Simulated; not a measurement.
# Ti2As2Te, HSE06: a self-consistent calculation at fixed positions

Program: an electronic-structure code (development build), plane waves with its own PAW datasets. The cell is a crystal's, with a point defect. It was generated, and needn't be a real material.

## Input

Lengths are in Å, energies in eV and positions fractional. Keys for the starting density, mixing and convergence are left out.

```yaml
crystal:
  lattice:
    - [0.129102, 5.197238, 0.072878]
    - [3.506587, 0.087878, -0.000596]
    - [1.818911, 2.553742, -6.349183]
  atoms:
    - { symbol: Ti, position: [0.107355, 0.596821, 0.77814], spin: 1.0 }
    - { symbol: Ti, position: [0.876697, 0.359365, 0.244921], spin: 1.0 }
    - { symbol: As, position: [0.236581, 0.024648, 0.997405] }
    - { symbol: As, position: [0.731524, 0.9801, 0.007093] }
    - { symbol: Te, position: [0.691477, 0.706519, 0.585698] }
kpoints:
  mp_grid: { grid: [4, 5, 3], shift: [0, 0, 0] }
magnetization:
  spin_polarized: true
scf:
  occupations: { method: fermi_dirac, width: 0.1 }
hamiltonian:
  pseudopotentials: { kind: paw }
  xc: hse06
basis:
  ecutwfc: 420
```

## Result

- Free energy: -21699.1899 eV per cell, -4339.8380 eV per atom (its zero depends on the PAW datasets)
- Energy extrapolated to zero smearing: -21699.1668 eV per cell
- Valence electrons: 70
- k-points at the start of the run: 31
- Spin: collinear
- Total spin moment of the cell: about 1.9 μB

Electrons near each atom are the smooth valence density's integral over a sphere (radii in Å: Ti 1.40, As 1.40, Te 1.40). The spheres may overlap, only waves up to 11 Å⁻¹ are summed, and the values aren't ionic charges. The spin moments are the program's own, from other spheres that don't overlap.

| Atom | Electrons | Spin moment, μB |
|---|---|---|
| Ti 1 | 10.87 | 0.66 |
| Ti 2 | 10.82 | 0.81 |
| As 3 | 14.33 | -0.06 |
| As 4 | 14.22 | -0.07 |
| Te 5 | 14.23 | -0.03 |

Long-wave Fourier components of the smooth valence density, as its integral over the cell times exp(-iG·r), in electrons:

| h k l | d, Å | Re | Im |
|---|---|---|---|
| 0 0 1 | 6.383 | 17.4 | 6.61 |
| 1 0 0 | 4.856 | 9.39 | 12.7 |
| 1 0 1 | 4.762 | 12.3 | -12.8 |
| 0 1 1 | 3.380 | 6.94 | -11.4 |
| 0 1 0 | 3.377 | 7.14 | 8.03 |
| 1 0 -1 | 3.337 | -1.77 | -7.70 |
| 1 0 2 | 3.247 | -1.44 | 8.66 |
| 0 0 2 | 3.192 | 10.8 | -7.10 |
| 1 1 1 | 2.973 | -7.46 | -0.92 |
| 1 -1 0 | 2.839 | -2.39 | 2.34 |
| 1 1 0 | 2.711 | -11.1 | -5.62 |
| 0 1 2 | 2.707 | 32.2 | 5.01 |
| 0 1 -1 | 2.703 | 32.1 | -4.21 |
| 1 1 2 | 2.680 | -10.9 | 3.42 |

This state isn't known to be the ground state.
